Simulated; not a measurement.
# Ag2N6C6Na2, a composed functional: a self-consistent calculation at fixed positions

Program: an electronic-structure code (development build), plane waves with its own PAW datasets. The cell is a known structure type with other elements put in, at an estimated volume. It was generated, and needn't be a real material.

## Input

Lengths are in Å, energies in eV and positions fractional. Keys for the starting density, mixing and convergence are left out.

```yaml
crystal:
  lattice:
    - [6.744612, 0.0, 0.0]
    - [-3.372306, 5.841012, 0.0]
    - [-3.372306, 1.947004, 6.543699]
  atoms:
    - { symbol: Ag, position: [0.0, 0.0, 0.0] }
    - { symbol: Ag, position: [0.5, 0.5, 0.50001] }
    - { symbol: "N", position: [0.43674, 0.27566, 0.30972] }
    - { symbol: "N", position: [0.72434, 0.85136, 0.30972] }
    - { symbol: "N", position: [0.14864, 0.56326, 0.30972] }
    - { symbol: "N", position: [0.56326, 0.72434, 0.69028] }
    - { symbol: "N", position: [0.27566, 0.14864, 0.69028] }
    - { symbol: "N", position: [0.85136, 0.43674, 0.69028] }
    - { symbol: C, position: [0.2913, 0.1839, 0.1791] }
    - { symbol: C, position: [0.8161, 0.9283, 0.1791] }
    - { symbol: C, position: [0.0717, 0.7087, 0.1791] }
    - { symbol: C, position: [0.7087, 0.8161, 0.8209] }
    - { symbol: C, position: [0.1839, 0.0717, 0.8209] }
    - { symbol: C, position: [0.9283, 0.2913, 0.8209] }
    - { symbol: Na, position: [0.19424, 0.80576, 0.58272] }
    - { symbol: Na, position: [0.80576, 0.19424, 0.41728] }
kpoints:
  mp_grid: { grid: [3, 3, 3], shift: [0.0, 0.0, 0.0] }
magnetization:
  spin_polarized: false
scf:
  occupations: { method: fermi_dirac }
  lower_state_search: "off"
hamiltonian:
  pseudopotentials: { kind: paw }
  xc: { exchange: r2scan, correlation: pbe }
basis:
  ecutwfc: 500
```

## Result

- Free energy: -21994.2436 eV per cell, -1374.6402 eV per atom (its zero depends on the PAW datasets)
- Energy extrapolated to zero smearing: -21994.1289 eV per cell
- Valence electrons: 110
- k-points at the start of the run: 6
- Spin: not polarised

Electrons near each atom are the smooth valence density's integral over a sphere (radii in Å: Ag 1.40, N 1.02, C 1.06, Na 1.40). The spheres may overlap, only waves up to 11 Å⁻¹ are summed, and the values aren't ionic charges.

| Atom | Electrons |
|---|---|
| Ag 1 | 19.31 |
| Ag 2 | 18.06 |
| N 3 | 5.30 |
| N 4 | 5.30 |
| N 5 | 5.30 |
| N 6 | 5.30 |
| N 7 | 5.30 |
| N 8 | 5.30 |
| C 9 | 4.59 |
| C 10 | 4.59 |
| C 11 | 4.59 |
| C 12 | 4.59 |
| C 13 | 4.59 |
| C 14 | 4.59 |
| Na 15 | 8.18 |
| Na 16 | 8.18 |

Long-wave Fourier components of the smooth valence density, as its integral over the cell times exp(-iG·r), in electrons:

| h k l | d, Å | Re | Im |
|---|---|---|---|
| 0 0 1 | 6.544 | -15.3 | 0.00 |
| 1 -1 -1 | 5.598 | 7.92 | 0.00 |
| 1 0 0 | 5.598 | 7.92 | 0.00 |
| 0 1 0 | 5.598 | 7.92 | 0.00 |
| 1 0 -1 | 5.019 | 29.4 | 0.00 |
| 0 1 1 | 5.019 | 29.4 | 0.00 |
| 1 -1 0 | 5.019 | 29.4 | 0.00 |
| 1 -1 -2 | 3.757 | 31.3 | 0.00 |
| 1 0 1 | 3.757 | 31.3 | 0.00 |
| 0 1 -1 | 3.757 | 31.3 | 0.00 |
| 2 -1 -1 | 3.372 | 26.7 | 0.00 |
| 1 1 0 | 3.372 | 26.7 | 0.00 |
| 1 -2 -1 | 3.372 | 26.7 | 0.00 |
| 0 0 2 | 3.272 | 8.72 | 0.00 |

This state isn't known to be the ground state.
